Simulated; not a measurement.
# Br2K2F8, a composed functional: a self-consistent calculation at fixed positions

Program: an electronic-structure code (development build), plane waves with its own PAW datasets. The cell is disordered. It was generated, and needn't be a real material.

## Input

Lengths are in Å, energies in eV and positions fractional. Keys for the starting density, mixing and convergence are left out.

```yaml
crystal:
  lattice:
    - [5.407878, 0.92859, -1.082801]
    - [0.198027, 5.721724, 0.812128]
    - [0.160471, 0.122191, 6.830995]
  atoms:
    - { symbol: Br, position: [0.641775, 0.008267, 0.960583] }
    - { symbol: Br, position: [0.845688, 0.806352, 0.490253] }
    - { symbol: K, position: [0.349097, 0.33971, 0.237847] }
    - { symbol: K, position: [0.04962, 0.22856, 0.713949] }
    - { symbol: F, position: [0.81238, 0.403169, 0.02432] }
    - { symbol: F, position: [0.84073, 0.430431, 0.296221] }
    - { symbol: F, position: [0.511802, 0.379185, 0.659868] }
    - { symbol: F, position: [0.909897, 0.118492, 0.240487] }
    - { symbol: F, position: [0.11976, 0.928826, 0.110845] }
    - { symbol: F, position: [0.53883, 0.0176, 0.6206] }
    - { symbol: F, position: [0.325, 0.637098, 0.775347] }
    - { symbol: F, position: [0.921999, 0.713782, 0.187727] }
kpoints:
  mp_grid: { grid: [4, 3, 3], shift: [0.0, 0.5, 0.5] }
magnetization:
  spin_polarized: false
scf:
  occupations: { method: cold, width: 0.2585 }
  lower_state_search: "off"
hamiltonian:
  pseudopotentials: { kind: paw }
  xc: { exchange: { rpbe: 0.26, rpw86: 0.74 }, correlation: pbesol }
basis:
  ecutwfc: 420
```

## Result

- Free energy: -15252.2319 eV per cell, -1271.0193 eV per atom (its zero depends on the PAW datasets)
- Energy extrapolated to zero smearing: -15252.2061 eV per cell
- Valence electrons: 88
- k-points at the start of the run: 19
- Spin: not polarised

Electrons near each atom are the smooth valence density's integral over a sphere (radii in Å: Br 1.40, K 1.40, F 0.96). The spheres may overlap, only waves up to 11 Å⁻¹ are summed, and the values aren't ionic charges.

| Atom | Electrons |
|---|---|
| Br 1 | 5.68 |
| Br 2 | 5.71 |
| K 3 | 7.80 |
| K 4 | 7.81 |
| F 5 | 6.50 |
| F 6 | 6.51 |
| F 7 | 6.48 |
| F 8 | 6.50 |
| F 9 | 6.53 |
| F 10 | 6.52 |
| F 11 | 6.46 |
| F 12 | 6.51 |

Long-wave Fourier components of the smooth valence density, as its integral over the cell times exp(-iG·r), in electrons:

| h k l | d, Å | Re | Im |
|---|---|---|---|
| 0 0 1 | 6.610 | 4.12 | -6.60 |
| 0 1 0 | 5.591 | -0.54 | -10.6 |
| 1 0 0 | 5.399 | 8.31 | 9.88 |
| 0 1 1 | 4.744 | 0.81 | 2.51 |
| 1 0 -1 | 4.665 | -1.69 | 19.7 |
| 1 1 0 | 4.348 | 5.02 | 3.61 |
| 0 1 -1 | 3.913 | -0.47 | 1.09 |
| 1 0 1 | 3.823 | 16.9 | -19.5 |
| 1 1 -1 | 3.652 | 7.28 | -6.85 |
| 1 1 1 | 3.614 | 7.15 | -4.08 |
| 1 -1 0 | 3.542 | 0.44 | -3.23 |
| 1 -1 -1 | 3.516 | 9.59 | 2.25 |
| 0 0 2 | 3.305 | -19.4 | -19.0 |
| 0 1 2 | 3.121 | 6.12 | 1.26 |

This state isn't known to be the ground state.
